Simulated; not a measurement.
# RbBH4, a composed functional: a self-consistent calculation at fixed positions

Program: an electronic-structure code (development build), plane waves with its own PAW datasets. The cell is strained, with displaced atoms. It was generated, and needn't be a real material.

## Input

Lengths are in Å, energies in eV and positions fractional. Keys for the starting density, mixing and convergence are left out.

```yaml
crystal:
  lattice:
    - [2.78345, 2.71498, 0.013745]
    - [2.701809, -2.629625, -0.043143]
    - [0.021413, -0.043321, -3.975758]
  atoms:
    - { symbol: Rb, position: [0.003466, 0.994848, 0.99867] }
    - { symbol: B, position: [0.503096, 0.497149, 0.504232] }
    - { symbol: H, position: [0.505171, 0.25888, 0.674984] }
    - { symbol: H, position: [0.500799, 0.742275, 0.675987] }
    - { symbol: H, position: [0.259628, 0.498094, 0.319229] }
    - { symbol: H, position: [0.742324, 0.500177, 0.323059] }
kpoints:
  mp_grid: { grid: [3, 3, 3], shift: [0, 0, 0] }
magnetization:
  spin_polarized: false
scf:
  occupations: { method: methfessel_paxton, width: 0.0608 }
hamiltonian:
  pseudopotentials: { kind: paw }
  xc:
    exchange: pbe
    correlation: pbe
    exx: { coeff: 0.158, omega: 0.252 }
basis:
  ecutwfc: 420
```

## Result

The hybrid ran on the mesh above. Its free energy and density were then corrected to a 5×5×5 mesh, by adding the change that a PBE run showed between the two meshes.

- Free energy: -3489.8024 eV per cell, -581.6337 eV per atom (its zero depends on the PAW datasets)
- Valence electrons: 16
- k-points at the start of the run: 14
- Spin: not polarised

Electrons near each atom are the smooth valence density's integral over a sphere (radii in Å: Rb 1.40, B 1.15, H 0.66). The spheres may overlap, only waves up to 11 Å⁻¹ are summed, and the values aren't ionic charges.

| Atom | Electrons |
|---|---|
| Rb 1 | 7.52 |
| B 2 | 3.88 |
| H 3 | 0.88 |
| H 4 | 0.84 |
| H 5 | 0.82 |
| H 6 | 0.83 |

Long-wave Fourier components of the smooth valence density, as its integral over the cell times exp(-iG·r), in electrons:

| h k l | d, Å | Re | Im |
|---|---|---|---|
| 0 0 1 | 3.975 | 1.99 | 0.08 |
| 1 0 0 | 3.887 | 1.67 | -0.05 |
| 0 1 0 | 3.768 | 1.61 | 0.13 |
| 1 0 -1 | 2.790 | 5.78 | 1.05 |
| 1 0 1 | 2.768 | 5.65 | -1.32 |
| 0 1 1 | 2.767 | 5.64 | 1.33 |
| 1 1 0 | 2.741 | 5.17 | 0.04 |
| 0 1 -1 | 2.704 | 5.45 | -1.01 |
| 1 -1 0 | 2.671 | 4.92 | -0.24 |
| 1 1 1 | 2.269 | 1.76 | 0.10 |
| 1 1 -1 | 2.245 | 1.72 | -0.04 |
| 1 -1 -1 | 2.240 | 1.70 | -0.11 |
| 1 -1 1 | 2.195 | 1.66 | -0.06 |
| 0 0 2 | 1.987 | 1.22 | -0.04 |

This state isn't known to be the ground state.
